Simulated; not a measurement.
# F6MgPdTe2Au2Na2, a composed functional: a self-consistent calculation at fixed positions

Program: an electronic-structure code (development build), plane waves with its own PAW datasets. The cell is a stack of two films. It was generated, and needn't be a real material.

## Input

Lengths are in Å, energies in eV and positions fractional. Keys for the starting density, mixing and convergence are left out.

```yaml
crystal:
  lattice:
    - [4.995484, -0.117264, 0.037875]
    - [-2.423834, 4.200109, 0.049061]
    - [0.096345, 0.200931, 12.464076]
  atoms:
    - { symbol: F, position: [0.112847, 0.798069, 0.169108] }
    - { symbol: F, position: [0.213869, 0.321267, 0.029754] }
    - { symbol: F, position: [0.027073, 0.273297, 0.273507] }
    - { symbol: F, position: [0.61576, 0.213724, 0.079532] }
    - { symbol: F, position: [0.510169, 0.689931, 0.216792] }
    - { symbol: F, position: [0.434599, 0.093674, 0.343569] }
    - { symbol: Mg, position: [0.854835, 0.984179, 0.125795] }
    - { symbol: Pd, position: [0.21825, 0.673934, 0.306796] }
    - { symbol: Te, position: [0.007085, 0.561702, 0.624414] }
    - { symbol: Te, position: [0.323977, 0.208293, 0.916808] }
    - { symbol: Au, position: [0.005686, 0.549407, 0.919473] }
    - { symbol: Au, position: [0.324663, 0.206802, 0.624281] }
    - { symbol: Na, position: [0.659517, 0.876966, 0.769949] }
    - { symbol: Na, position: [0.67061, 0.88918, 0.472927] }
kpoints:
  mp_grid: { grid: [4, 4, 2], shift: [0.0, 0.0, 0.5] }
magnetization:
  spin_polarized: false
scf:
  occupations: { method: fermi_dirac }
  lower_state_search: "off"
hamiltonian:
  pseudopotentials: { kind: paw }
  xc: { exchange: r2scan, correlation: pbesol }
basis:
  ecutwfc: 500
```

## Result

- Free energy: -57132.8233 eV per cell, -4080.9159 eV per atom (its zero depends on the PAW datasets)
- Energy extrapolated to zero smearing: -57132.7767 eV per cell
- Valence electrons: 158
- k-points at the start of the run: 16
- Spin: not polarised

Electrons near each atom are the smooth valence density's integral over a sphere (radii in Å: F 0.96, Mg 1.40, Pd 1.40, Te 1.40, Au 1.40, Na 1.40). The spheres may overlap, only waves up to 11 Å⁻¹ are summed, and the values aren't ionic charges.

| Atom | Electrons |
|---|---|
| F 1 | 6.79 |
| F 2 | 6.98 |
| F 3 | 6.90 |
| F 4 | 6.72 |
| F 5 | 6.87 |
| F 6 | 6.80 |
| Mg 7 | 9.38 |
| Pd 8 | 18.61 |
| Te 9 | 14.13 |
| Te 10 | 14.77 |
| Au 11 | 17.82 |
| Au 12 | 17.81 |
| Na 13 | 8.20 |
| Na 14 | 8.17 |

Long-wave Fourier components of the smooth valence density, as its integral over the cell times exp(-iG·r), in electrons:

| h k l | d, Å | Re | Im |
|---|---|---|---|
| 0 0 1 | 12.458 | 11.4 | -5.75 |
| 0 0 2 | 6.229 | -5.40 | -6.53 |
| 1 -1 0 | 4.289 | -14.5 | -0.77 |
| 1 0 0 | 4.267 | 10.5 | -28.7 |
| 0 0 3 | 4.153 | 20.8 | 36.2 |
| 0 1 0 | 4.140 | -2.91 | -2.88 |
| 1 0 1 | 4.074 | 6.74 | 2.76 |
| 1 -1 -1 | 4.061 | -14.2 | -13.9 |
| 1 -1 1 | 4.051 | 22.2 | 7.89 |
| 1 0 -1 | 4.000 | 14.3 | -0.28 |
| 0 1 1 | 3.968 | 10.2 | -18.8 |
| 0 1 -1 | 3.891 | -20.6 | -1.97 |
| 1 0 2 | 3.570 | 9.14 | 0.85 |
| 1 -1 -2 | 3.539 | 13.3 | 3.04 |

This state isn't known to be the ground state.
